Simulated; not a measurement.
# NiSi3P4, LDA with spin-orbit coupling: a self-consistent calculation at fixed positions

Program: an electronic-structure code (development build), plane waves with its own PAW datasets. The cell is strained, with displaced atoms. It was generated, and needn't be a real material.

## Input

Lengths are in Å, energies in eV and positions fractional. Keys for the starting density, mixing and convergence are left out.

```yaml
crystal:
  lattice:
    - [-0.031697, 4.9781, -0.012546]
    - [5.110781, -0.031697, 0.062364]
    - [2.476994, 2.485785, -4.886422]
  atoms:
    - { symbol: Ni, position: [0.976641, 0.994191, 0.95705], spin: 2, spin_axis: [0.41174, 0.4132, -0.81224] }
    - { symbol: Si, position: [0.462863, 0.430174, 0.023704] }
    - { symbol: P, position: [0.587759, 0.139832, 0.264375] }
    - { symbol: P, position: [0.874738, 0.885931, 0.720157] }
    - { symbol: P, position: [0.125175, 0.704265, 0.195164] }
    - { symbol: P, position: [0.388409, 0.368093, 0.732842] }
    - { symbol: Si, position: [0.266374, 0.763081, 0.491443] }
    - { symbol: Si, position: [0.739258, 0.205209, 0.531333] }
kpoints:
  mp_grid: { grid: [4, 4, 4], shift: [0.0, 0.5, 0.5] }
magnetization:
  noncollinear: true
  spin_orbit: true
scf:
  occupations: { method: fermi_dirac, width: 0.0417 }
hamiltonian:
  pseudopotentials: { kind: paw_fr }
  xc: lda
basis:
  ecutwfc: 420
```

## Result

- Free energy: -10501.3410 eV per cell, -1312.6676 eV per atom (its zero depends on the PAW datasets)
- Energy extrapolated to zero smearing: -10501.3370 eV per cell
- Valence electrons: 50
- k-points at the start of the run: 64
- Spin: spinor wavefunctions, with every site's spin moment under 0.01 μB

Electrons near each atom are the smooth valence density's integral over a sphere (radii in Å: Ni 1.38, Si 1.40, P 1.39). The spheres may overlap, only waves up to 11 Å⁻¹ are summed, and the values aren't ionic charges.

| Atom | Electrons |
|---|---|
| Ni 1 | 18.52 |
| Si 2 | 4.10 |
| P 3 | 5.40 |
| P 4 | 5.67 |
| P 5 | 4.97 |
| P 6 | 5.21 |
| Si 7 | 4.07 |
| Si 8 | 4.29 |

Long-wave Fourier components of the smooth valence density, as its integral over the cell times exp(-iG·r), in electrons:

| h k l | d, Å | Re | Im |
|---|---|---|---|
| 0 0 1 | 4.910 | 12.9 | 4.40 |
| 0 1 0 | 4.579 | 16.0 | 0.06 |
| 0 1 1 | 4.487 | 12.6 | 4.34 |
| 1 0 1 | 4.449 | 12.2 | 5.48 |
| 1 0 0 | 4.431 | 12.4 | 1.48 |
| 1 -1 0 | 3.588 | 13.5 | -0.45 |
| 1 1 1 | 3.543 | 11.5 | 6.53 |
| 1 -1 1 | 2.926 | 13.3 | 10.6 |
| 1 1 0 | 2.892 | 16.5 | 9.67 |
| 1 -1 -1 | 2.868 | 16.3 | -8.67 |
| 1 1 2 | 2.855 | 13.7 | 2.69 |
| 0 1 -1 | 2.788 | 10.8 | -2.62 |
| 1 0 2 | 2.741 | 9.71 | 7.23 |
| 1 0 -1 | 2.729 | 13.2 | -2.66 |

This state isn't known to be the ground state.
